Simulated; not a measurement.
# Cs2PdCl3, a composed functional: a self-consistent calculation at fixed positions

Program: an electronic-structure code (development build), plane waves with its own PAW datasets. The cell is a crystal's, with a point defect. It was generated, and needn't be a real material.

## Input

Lengths are in Å, energies in eV and positions fractional. Keys for the starting density, mixing and convergence are left out.

```yaml
crystal:
  lattice:
    - [7.607771, 0.050832, 0.018401]
    - [0.050832, 7.53714, 0.037711]
    - [0.011611, 0.023795, 4.759972]
  atoms:
    - { symbol: Cs, position: [0.994409, 0.513561, 0.504868] }
    - { symbol: Cs, position: [0.50972, 0.013051, 0.500717] }
    - { symbol: Pd, position: [0.003927, 0.00146, 0.996772] }
    - { symbol: Cl, position: [0.792249, 0.206905, 0.987539] }
    - { symbol: Cl, position: [0.77994, 0.782424, 0.012949] }
    - { symbol: Cl, position: [0.222342, 0.776396, 0.996293] }
kpoints:
  mp_grid: { grid: [3, 3, 4], shift: [0.5, 0.0, 0.0] }
magnetization:
  spin_polarized: false
scf:
  occupations: { method: gaussian, width: 0.0781 }
  lower_state_search: "off"
hamiltonian:
  pseudopotentials: { kind: paw }
  xc:
    exchange: { pbe: { weight: 1.0, kappa: 1.07, mu: 0.2305 } }
    correlation: { pbe: { weight: 1.0, beta: 0.0595 } }
basis:
  ecutwfc: 420
```

## Result

- Free energy: -21629.3271 eV per cell, -3604.8879 eV per atom (its zero depends on the PAW datasets)
- Energy extrapolated to zero smearing: -21629.3141 eV per cell
- Valence electrons: 57
- k-points at the start of the run: 19
- Spin: not polarised

Electrons near each atom are the smooth valence density's integral over a sphere (radii in Å: Cs 1.40, Pd 1.40, Cl 1.28). The spheres may overlap, only waves up to 11 Å⁻¹ are summed, and the values aren't ionic charges.

| Atom | Electrons |
|---|---|
| Cs 1 | 6.69 |
| Cs 2 | 6.69 |
| Pd 3 | 17.33 |
| Cl 4 | 6.32 |
| Cl 5 | 6.23 |
| Cl 6 | 6.25 |

Long-wave Fourier components of the smooth valence density, as its integral over the cell times exp(-iG·r), in electrons:

| h k l | d, Å | Re | Im |
|---|---|---|---|
| 1 0 0 | 7.607 | 20.8 | 6.54 |
| 0 1 0 | 7.536 | 20.8 | 6.40 |
| 1 1 0 | 5.390 | 9.72 | 2.82 |
| 1 -1 0 | 5.318 | -1.29 | 0.03 |
| 0 0 1 | 4.760 | 20.2 | 0.60 |
| 1 0 1 | 4.044 | 17.0 | 4.34 |
| 0 1 1 | 4.043 | 17.6 | 4.98 |
| 1 0 -1 | 4.026 | 16.7 | 3.42 |
| 0 1 -1 | 4.006 | 16.2 | 4.54 |
| 2 0 0 | 3.804 | 9.65 | 1.54 |
| 0 2 0 | 3.768 | 9.57 | -0.82 |
| 1 1 1 | 3.587 | 26.0 | 1.34 |
| 1 -1 -1 | 3.553 | 17.6 | 1.82 |
| 1 1 -1 | 3.549 | 25.5 | -0.45 |

This state isn't known to be the ground state.
